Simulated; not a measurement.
# Br6Tl2, PBE: a self-consistent calculation at fixed positions

Program: an electronic-structure code (development build), plane waves with its own PAW datasets. The cell is a known structure type with other elements put in, then strained and with its atoms displaced. It was generated, and needn't be a real material.

## Input

Lengths are in Å, energies in eV and positions fractional. Keys for the starting density, mixing and convergence are left out.

```yaml
crystal:
  lattice:
    - [3.478424, 6.12761, -0.036845]
    - [3.218244, -5.977064, 0.118197]
    - [2.162508, 0.129531, -6.205981]
  atoms:
    - { symbol: Br, position: [0.219991, 0.224481, 0.79801] }
    - { symbol: Br, position: [0.785389, 0.776512, 0.199913] }
    - { symbol: Br, position: [0.961124, 0.593292, 0.739185] }
    - { symbol: Br, position: [0.412492, 0.044285, 0.259192] }
    - { symbol: Br, position: [0.035737, 0.398492, 0.262935] }
    - { symbol: Br, position: [0.59475, 0.956265, 0.731131] }
    - { symbol: Tl, position: [0.184378, 0.833651, 0.996223] }
    - { symbol: Tl, position: [0.83152, 0.176671, 0.002631] }
kpoints:
  mp_grid: { grid: [3, 3, 3], shift: [0.0, 0.5, 0.0] }
magnetization:
  spin_polarized: false
scf:
  occupations: { method: fermi_dirac }
  lower_state_search: "off"
hamiltonian:
  pseudopotentials: { kind: paw }
  xc: pbe
basis:
  ecutwfc: 420
```

## Result

- Free energy: -39590.0129 eV per cell, -4948.7516 eV per atom (its zero depends on the PAW datasets)
- Energy extrapolated to zero smearing: -39590.0128 eV per cell
- Valence electrons: 68
- k-points at the start of the run: 14
- Spin: not polarised

Electrons near each atom are the smooth valence density's integral over a sphere (radii in Å: Br 1.40, Tl 1.40). The spheres may overlap, only waves up to 11 Å⁻¹ are summed, and the values aren't ionic charges.

| Atom | Electrons |
|---|---|
| Br 1 | 6.12 |
| Br 2 | 6.11 |
| Br 3 | 6.08 |
| Br 4 | 6.08 |
| Br 5 | 6.10 |
| Br 6 | 6.06 |
| Tl 7 | 11.30 |
| Tl 8 | 11.32 |

Long-wave Fourier components of the smooth valence density, as its integral over the cell times exp(-iG·r), in electrons:

| h k l | d, Å | Re | Im |
|---|---|---|---|
| 0 0 1 | 6.230 | 23.3 | 0.08 |
| 1 -1 0 | 6.046 | -15.8 | 0.34 |
| 1 0 0 | 5.699 | 13.0 | -0.18 |
| 0 1 0 | 5.545 | 13.1 | -0.56 |
| 1 0 1 | 5.010 | 11.5 | -0.59 |
| 0 1 1 | 4.824 | 10.1 | -0.41 |
| 1 -1 1 | 4.397 | -6.95 | -0.11 |
| 1 -1 -1 | 4.283 | -6.72 | -0.14 |
| 1 0 -1 | 3.694 | 6.28 | -0.43 |
| 0 1 -1 | 3.686 | 7.54 | -0.12 |
| 2 -1 0 | 3.455 | -15.9 | 0.96 |
| 1 -2 0 | 3.353 | -16.4 | -0.21 |
| 2 -1 1 | 3.307 | 4.42 | 0.63 |
| 1 1 1 | 3.279 | 11.9 | -1.24 |

This state isn't known to be the ground state.
